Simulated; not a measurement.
# O2, HSE06: a self-consistent calculation at fixed positions

Program: an electronic-structure code (development build), plane waves with its own PAW datasets. The system is an isolated atom, molecule or cluster in a periodic box.

## Input

Lengths are in Å, energies in eV and positions fractional. Keys for the starting density, mixing and convergence are left out.

```yaml
crystal:
  lattice:
    - [10.860202, 0.0, 0.0]
    - [0.0, 10.860202, 0.0]
    - [0.0, 0.0, 10.860202]
  atoms:
    - { symbol: O, position: [0.5, 0.5, 0.451094081], spin: 1.0 }
    - { symbol: O, position: [0.5, 0.5, 0.548905919], spin: 1.0 }
kpoints:
  mp_grid: { grid: [1, 1, 1], shift: [0, 0, 0] }
magnetization:
  spin_polarized: true
scf:
  occupations: { method: gaussian, width: 0.1091 }
hamiltonian:
  pseudopotentials: { kind: paw }
  xc: hse06
basis:
  ecutwfc: 420
```

## Result

- Free energy: -1128.3911 eV per cell, -564.1955 eV per atom (its zero depends on the PAW datasets)
- Valence electrons: 12
- k-points at the start of the run: 1
- Spin: collinear
- Total spin moment of the cell: about 2.0 μB

Electrons near each atom are the smooth valence density's integral over a sphere (radii in Å: O 0.95). The spheres may overlap, only waves up to 11 Å⁻¹ are summed, and the values aren't ionic charges. The spin moments are the program's own, from other spheres that don't overlap.

| Atom | Electrons | Spin moment, μB |
|---|---|---|
| O 1 | 6.50 | 0.45 |
| O 2 | 6.50 | 0.45 |

Long-wave Fourier components of the smooth valence density, as its integral over the cell times exp(-iG·r), in electrons:

| h k l | d, Å | Re | Im |
|---|---|---|---|
| 0 0 1 | 10.860 | -11.1 | 0.00 |
| 0 1 0 | 10.860 | -11.7 | 0.00 |
| 1 0 0 | 10.860 | -11.7 | 0.00 |
| 0 1 1 | 7.679 | 10.8 | 0.00 |
| 0 1 -1 | 7.679 | 10.8 | 0.00 |
| 1 0 1 | 7.679 | 10.8 | 0.00 |
| 1 0 -1 | 7.679 | 10.8 | 0.00 |
| 1 1 0 | 7.679 | 11.4 | 0.00 |
| 1 -1 0 | 7.679 | 11.4 | 0.00 |
| 1 1 1 | 6.270 | -10.5 | 0.00 |
| 1 1 -1 | 6.270 | -10.5 | 0.00 |
| 1 -1 1 | 6.270 | -10.5 | 0.00 |
| 1 -1 -1 | 6.270 | -10.5 | 0.00 |
| 0 0 2 | 5.430 | 8.66 | 0.00 |

This state isn't known to be the ground state.
